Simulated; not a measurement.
# S2F2Sc2, PBE: a self-consistent calculation at fixed positions

Program: an electronic-structure code (development build), plane waves with its own PAW datasets. The cell is a known structure type with other elements put in, then strained and with its atoms displaced. It was generated, and needn't be a real material.

## Input

Lengths are in Å, energies in eV and positions fractional. Keys for the starting density, mixing and convergence are left out.

```yaml
crystal:
  lattice:
    - [3.605744, 0.03597, -0.023678]
    - [0.03597, 3.578433, -0.009814]
    - [-0.042497, -0.017614, 6.432805]
  atoms:
    - { symbol: S, position: [0.260683, 0.300233, 0.621472] }
    - { symbol: S, position: [0.763484, 0.743726, 0.347017] }
    - { symbol: F, position: [0.772367, 0.278134, 0.9779] }
    - { symbol: F, position: [0.264205, 0.732254, 0.006555] }
    - { symbol: Sc, position: [0.260479, 0.269919, 0.251307] }
    - { symbol: Sc, position: [0.705291, 0.749764, 0.754424] }
kpoints:
  mp_grid: { grid: [5, 5, 3], shift: [0.5, 0.0, 0.0] }
magnetization:
  spin_polarized: false
scf:
  occupations: { method: fermi_dirac }
  lower_state_search: "off"
hamiltonian:
  pseudopotentials: { kind: paw }
  xc: pbe
basis:
  ecutwfc: 420
```

## Result

- Free energy: -7702.3431 eV per cell, -1283.7239 eV per atom (its zero depends on the PAW datasets)
- Energy extrapolated to zero smearing: -7702.3430 eV per cell
- Valence electrons: 48
- k-points at the start of the run: 38
- Spin: not polarised

Electrons near each atom are the smooth valence density's integral over a sphere (radii in Å: S 1.32, F 0.96, Sc 1.40). The spheres may overlap, only waves up to 11 Å⁻¹ are summed, and the values aren't ionic charges.

| Atom | Electrons |
|---|---|
| S 1 | 5.56 |
| S 2 | 5.51 |
| F 3 | 6.71 |
| F 4 | 6.71 |
| Sc 5 | 9.62 |
| Sc 6 | 9.54 |

Long-wave Fourier components of the smooth valence density, as its integral over the cell times exp(-iG·r), in electrons:

| h k l | d, Å | Re | Im |
|---|---|---|---|
| 0 0 1 | 6.432 | 6.83 | -0.02 |
| 1 0 0 | 3.605 | -2.14 | -0.32 |
| 0 1 0 | 3.578 | -3.85 | 0.26 |
| 0 0 2 | 3.216 | -3.01 | 1.39 |
| 1 0 -1 | 3.163 | 9.64 | 2.21 |
| 0 1 -1 | 3.134 | 6.79 | 0.51 |
| 1 0 1 | 3.127 | -9.09 | -1.02 |
| 0 1 1 | 3.120 | -8.51 | 0.82 |
| 1 1 0 | 2.565 | -4.61 | -1.11 |
| 1 -1 0 | 2.514 | 4.38 | 2.83 |
| 1 0 -2 | 2.416 | 6.97 | -1.05 |
| 0 1 -2 | 2.398 | 0.86 | -0.70 |
| 1 1 -1 | 2.393 | 8.93 | -2.76 |
| 0 1 2 | 2.386 | -2.13 | -0.20 |

This state isn't known to be the ground state.
